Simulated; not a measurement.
# O2Na5SNi, revPBE: a self-consistent calculation at fixed positions

Program: an electronic-structure code (development build), plane waves with its own PAW datasets. The cell is a slab in vacuum. It was generated, and needn't be a real material.

## Input

Lengths are in Å, energies in eV and positions fractional. Keys for the starting density, mixing and convergence are left out.

```yaml
crystal:
  lattice:
    - [8.023035, 0.0, 0.0]
    - [0.009632, 6.374349, 0.0]
    - [0.0, 0.0, 14.004775]
  atoms:
    - { symbol: O, position: [0.22385, 0.119782, 0.054574] }
    - { symbol: O, position: [0.782423, 0.122746, 0.060067] }
    - { symbol: Na, position: [0.254659, 0.37699, 0.169155] }
    - { symbol: Na, position: [0.261232, 0.870336, 0.168135] }
    - { symbol: Na, position: [0.74431, 0.364483, 0.170212] }
    - { symbol: Na, position: [0.745778, 0.871741, 0.169961] }
    - { symbol: S, position: [0.494412, 0.631849, 0.056436] }
    - { symbol: Na, position: [0.501133, 0.126515, 0.056661] }
    - { symbol: Ni, position: [0.99934, 0.123343, 0.057739] }
kpoints:
  mp_grid: { grid: [3, 3, 1], shift: [0.5, 0.5, 0.0] }
magnetization:
  spin_polarized: false
scf:
  occupations: { method: fermi_dirac }
  lower_state_search: "off"
hamiltonian:
  pseudopotentials: { kind: paw }
  xc: revpbe
basis:
  ecutwfc: 420
```

## Result

- Free energy: -15326.9382 eV per cell, -1702.9931 eV per atom (its zero depends on the PAW datasets)
- Energy extrapolated to zero smearing: -15326.7790 eV per cell
- Valence electrons: 81
- k-points at the start of the run: 5
- Spin: not polarised

Electrons near each atom are the smooth valence density's integral over a sphere (radii in Å: O 0.95, Na 1.40, S 1.32, Ni 1.38). The spheres may overlap, only waves up to 11 Å⁻¹ are summed, and the values aren't ionic charges.

| Atom | Electrons |
|---|---|
| O 1 | 5.58 |
| O 2 | 5.63 |
| Na 3 | 8.28 |
| Na 4 | 8.31 |
| Na 5 | 8.31 |
| Na 6 | 8.30 |
| S 7 | 5.09 |
| Na 8 | 8.35 |
| Ni 9 | 18.14 |

Long-wave Fourier components of the smooth valence density, as its integral over the cell times exp(-iG·r), in electrons:

| h k l | d, Å | Re | Im |
|---|---|---|---|
| 0 0 1 | 14.005 | 58.8 | -46.0 |
| 1 0 0 | 8.023 | 3.94 | -0.11 |
| 0 0 2 | 7.002 | 14.6 | -56.0 |
| 1 0 1 | 6.962 | 4.61 | -1.08 |
| 1 0 -1 | 6.962 | 4.12 | 0.46 |
| 0 1 0 | 6.374 | 22.5 | -21.7 |
| 0 1 1 | 5.802 | 13.2 | -27.9 |
| 0 1 -1 | 5.802 | 28.5 | -12.1 |
| 1 0 2 | 5.276 | 4.84 | -3.25 |
| 1 0 -2 | 5.276 | 4.66 | 2.08 |
| 1 1 0 | 4.995 | 11.3 | -10.3 |
| 1 -1 0 | 4.987 | 9.94 | 11.5 |
| 0 1 2 | 4.714 | 2.40 | -29.9 |
| 0 1 -2 | 4.714 | 30.0 | -1.06 |

This state isn't known to be the ground state.
